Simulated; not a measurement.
# Te6Rb2Hf2Ag2, a composed functional: a self-consistent calculation at fixed positions

Program: an electronic-structure code (development build), plane waves with its own PAW datasets. The cell is a known structure type with other elements put in, at an estimated volume, with no exact symmetry. It was generated, and needn't be a real material.

## Input

Lengths are in Å, energies in eV and positions fractional. Keys for the starting density, mixing and convergence are left out.

```yaml
crystal:
  lattice:
    - [9.20815147, -0.00930267, -0.1262465]
    - [-0.00435945, 4.13204048, 0.11248183]
    - [-4.21575032, 0.27394508, 10.66142427]
  atoms:
    - { symbol: Te, position: [0.103554, 0.714062, 0.85789] }
    - { symbol: Te, position: [0.88956, 0.270158, 0.131185] }
    - { symbol: Rb, position: [0.742613, 0.231178, 0.70191] }
    - { symbol: Rb, position: [0.268803, 0.754869, 0.284214] }
    - { symbol: Te, position: [0.44962, 0.225823, 0.121212] }
    - { symbol: Te, position: [0.553152, 0.735743, 0.885467] }
    - { symbol: Hf, position: [0.72199, 0.756568, 0.172219] }
    - { symbol: Hf, position: [0.285012, 0.249394, 0.834625] }
    - { symbol: Te, position: [0.722392, 0.739449, 0.425009] }
    - { symbol: Te, position: [0.283656, 0.187704, 0.577162] }
    - { symbol: Ag, position: [0.08212, 0.719952, 0.59962] }
    - { symbol: Ag, position: [0.93251, 0.225182, 0.400493] }
kpoints:
  mp_grid: { grid: [2, 4, 2], shift: [0.0, 0.5, 0.5] }
magnetization:
  spin_polarized: false
scf:
  occupations: { method: fermi_dirac }
  lower_state_search: "off"
hamiltonian:
  pseudopotentials: { kind: paw }
  xc: { exchange: r2scan, correlation: pbe }
basis:
  ecutwfc: 500
```

## Result

- Free energy: -95200.9704 eV per cell, -7933.4142 eV per atom (its zero depends on the PAW datasets)
- Energy extrapolated to zero smearing: -95200.9694 eV per cell
- Valence electrons: 204
- k-points at the start of the run: 8
- Spin: not polarised

Electrons near each atom are the smooth valence density's integral over a sphere (radii in Å: Te 1.40, Rb 1.40, Hf 1.40, Ag 1.40). The spheres may overlap, only waves up to 11 Å⁻¹ are summed, and the values aren't ionic charges.

| Atom | Electrons |
|---|---|
| Te 1 | 14.31 |
| Te 2 | 14.29 |
| Rb 3 | 7.47 |
| Rb 4 | 7.47 |
| Te 5 | 14.17 |
| Te 6 | 14.15 |
| Hf 7 | 23.77 |
| Hf 8 | 23.76 |
| Te 9 | 14.15 |
| Te 10 | 14.15 |
| Ag 11 | 18.02 |
| Ag 12 | 17.99 |

Long-wave Fourier components of the smooth valence density, as its integral over the cell times exp(-iG·r), in electrons:

| h k l | d, Å | Re | Im |
|---|---|---|---|
| 0 0 1 | 10.591 | 5.79 | -0.30 |
| 1 0 0 | 8.516 | 10.3 | -0.36 |
| 1 0 -1 | 8.373 | -87.8 | 0.32 |
| 1 0 1 | 5.666 | 24.6 | 0.91 |
| 1 0 -2 | 5.542 | -9.61 | -0.04 |
| 0 0 2 | 5.296 | -10.6 | -0.59 |
| 2 0 -1 | 4.603 | -18.9 | 1.81 |
| 2 0 0 | 4.258 | -29.3 | 1.59 |
| 2 0 -2 | 4.187 | 16.1 | -3.59 |
| 0 1 0 | 4.128 | 1.59 | 0.69 |
| 0 1 1 | 3.916 | 1.25 | -5.01 |
| 1 0 2 | 3.883 | 20.4 | 0.27 |
| 1 0 -3 | 3.815 | -28.6 | 4.77 |
| 0 1 -1 | 3.779 | -10.4 | 2.23 |

This state isn't known to be the ground state.
